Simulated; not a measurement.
# PtCdN6C6, r2SCAN: a self-consistent calculation at fixed positions

Program: an electronic-structure code (development build), plane waves with its own PAW datasets. The cell is strained, with displaced atoms. It was generated, and needn't be a real material.

## Input

Lengths are in Å, energies in eV and positions fractional. Keys for the starting density, mixing and convergence are left out.

```yaml
crystal:
  lattice:
    - [-0.16976375, 5.69384578, 5.3562536]
    - [5.36392421, -0.14855535, 5.33504519]
    - [5.42411937, 5.73283253, -0.2087505]
  atoms:
    - { symbol: Pt, position: [0.00304312, 0.99899959, 0.99735033] }
    - { symbol: Cd, position: [0.49802752, 0.50085339, 0.50355648] }
    - { symbol: "N", position: [0.72102234, 0.70843705, 0.28569925] }
    - { symbol: "N", position: [0.28673335, 0.29149064, 0.70954609] }
    - { symbol: "N", position: [0.28768059, 0.71135743, 0.71445572] }
    - { symbol: "N", position: [0.71429311, 0.28307619, 0.29287123] }
    - { symbol: "N", position: [0.71800351, 0.28522348, 0.71227859] }
    - { symbol: "N", position: [0.28379475, 0.71306394, 0.28657438] }
    - { symbol: C, position: [0.81380087, 0.81788417, 0.18641355] }
    - { symbol: C, position: [0.18462896, 0.18886748, 0.81673078] }
    - { symbol: C, position: [0.18197869, 0.81374755, 0.81602051] }
    - { symbol: C, position: [0.81155774, 0.1861839, 0.18960726] }
    - { symbol: C, position: [0.81511759, 0.18661395, 0.81565667] }
    - { symbol: C, position: [0.18776249, 0.81094434, 0.18373918] }
kpoints:
  mp_grid: { grid: [3, 3, 3], shift: [0.0, 0.5, 0.0] }
magnetization:
  spin_polarized: false
scf:
  occupations: { method: fermi_dirac }
  lower_state_search: "off"
hamiltonian:
  pseudopotentials: { kind: paw }
  xc: r2scan
basis:
  ecutwfc: 500
```

## Result

- Free energy: -24618.4137 eV per cell, -1758.4581 eV per atom (its zero depends on the PAW datasets)
- Energy extrapolated to zero smearing: -24618.4137 eV per cell
- Valence electrons: 92
- k-points at the start of the run: 14
- Spin: not polarised

Electrons near each atom are the smooth valence density's integral over a sphere (radii in Å: Pt 1.40, Cd 1.40, N 1.02, C 1.06). The spheres may overlap, only waves up to 11 Å⁻¹ are summed, and the values aren't ionic charges.

| Atom | Electrons |
|---|---|
| Pt 1 | 17.53 |
| Cd 2 | 18.53 |
| N 3 | 5.46 |
| N 4 | 5.43 |
| N 5 | 5.43 |
| N 6 | 5.48 |
| N 7 | 5.29 |
| N 8 | 5.31 |
| C 9 | 4.90 |
| C 10 | 4.83 |
| C 11 | 4.83 |
| C 12 | 4.88 |
| C 13 | 4.57 |
| C 14 | 4.60 |

Long-wave Fourier components of the smooth valence density, as its integral over the cell times exp(-iG·r), in electrons:

| h k l | d, Å | Re | Im |
|---|---|---|---|
| 0 0 1 | 6.548 | -0.51 | 0.60 |
| 1 0 0 | 6.489 | 0.11 | -0.40 |
| 0 1 0 | 6.442 | -0.64 | 0.10 |
| 1 1 1 | 6.222 | -0.29 | 0.30 |
| 1 0 1 | 5.784 | 51.6 | -0.54 |
| 0 1 1 | 5.474 | 50.9 | 0.08 |
| 1 1 0 | 5.444 | 50.8 | 0.42 |
| 0 1 -1 | 4.033 | 20.5 | 0.67 |
| 1 -1 0 | 4.017 | 20.1 | 0.13 |
| 1 0 -1 | 3.945 | 20.0 | -0.10 |
| 1 1 2 | 3.936 | 20.2 | -0.22 |
| 2 1 1 | 3.899 | 19.8 | 0.11 |
| 1 2 1 | 3.781 | 19.7 | 0.11 |
| 1 -1 1 | 3.489 | -2.28 | 0.14 |

This state isn't known to be the ground state.
